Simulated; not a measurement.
# Rb3F6Tl, PBE: a self-consistent calculation at fixed positions

Program: an electronic-structure code (development build), plane waves with its own PAW datasets. The cell is strained, with displaced atoms. It was generated, and needn't be a real material.

## Input

Lengths are in Å, energies in eV and positions fractional. Keys for the starting density, mixing and convergence are left out.

```yaml
crystal:
  lattice:
    - [-0.075762, 6.514818, 0.068474]
    - [6.561995, -0.075762, -0.074029]
    - [3.296569, 3.170086, -4.595349]
  atoms:
    - { symbol: Rb, position: [0.536623, 0.524785, 0.989189] }
    - { symbol: F, position: [0.224325, 0.226802, 0.540393] }
    - { symbol: F, position: [0.767857, 0.755055, 0.457604] }
    - { symbol: Rb, position: [0.716256, 0.257296, 0.524753] }
    - { symbol: Rb, position: [0.265497, 0.751111, 0.473829] }
    - { symbol: F, position: [0.991058, 0.297388, 0.00303] }
    - { symbol: F, position: [0.293885, 0.99533, 0.997965] }
    - { symbol: F, position: [0.003444, 0.685318, 0.012538] }
    - { symbol: F, position: [0.705994, 0.977426, 0.012333] }
    - { symbol: Tl, position: [0.005543, 0.000514, 0.016121] }
kpoints:
  mp_grid: { grid: [4, 4, 4], shift: [0.0, 0.0, 0.0] }
magnetization:
  spin_polarized: false
scf:
  occupations: { method: tetrahedron }
  lower_state_search: "off"
hamiltonian:
  pseudopotentials: { kind: paw }
  xc: pbe
basis:
  ecutwfc: 420
```

## Result

- Free energy: -26100.2455 eV per cell, -2610.0245 eV per atom (its zero depends on the PAW datasets)
- Valence electrons: 82
- k-points at the start of the run: 36
- Spin: not polarised

Electrons near each atom are the smooth valence density's integral over a sphere (radii in Å: Rb 1.40, F 0.96, Tl 1.40). The spheres may overlap, only waves up to 11 Å⁻¹ are summed, and the values aren't ionic charges.

| Atom | Electrons |
|---|---|
| Rb 1 | 7.49 |
| F 2 | 6.70 |
| F 3 | 6.75 |
| Rb 4 | 7.50 |
| Rb 5 | 7.50 |
| F 6 | 6.78 |
| F 7 | 6.85 |
| F 8 | 6.73 |
| F 9 | 6.77 |
| Tl 10 | 12.29 |

Long-wave Fourier components of the smooth valence density, as its integral over the cell times exp(-iG·r), in electrons:

| h k l | d, Å | Re | Im |
|---|---|---|---|
| 0 1 1 | 5.395 | 17.1 | 0.41 |
| 1 0 0 | 5.365 | 13.1 | 1.34 |
| 0 1 0 | 5.281 | 13.0 | 1.97 |
| 1 0 1 | 5.260 | 15.2 | -0.49 |
| 1 -1 0 | 4.675 | 8.64 | -1.79 |
| 0 0 1 | 4.591 | 16.6 | -1.71 |
| 1 1 1 | 4.570 | 8.42 | -2.74 |
| 1 -1 -1 | 3.328 | 2.79 | 1.11 |
| 0 2 1 | 3.280 | 35.1 | 0.06 |
| 2 0 1 | 3.256 | 33.8 | -1.17 |
| 1 1 2 | 3.240 | 3.98 | -3.54 |
| 1 1 0 | 3.237 | 2.19 | -3.20 |
| 1 -1 1 | 3.226 | 3.03 | 0.74 |
| 1 -2 -1 | 2.839 | -8.12 | 0.57 |

This state isn't known to be the ground state.
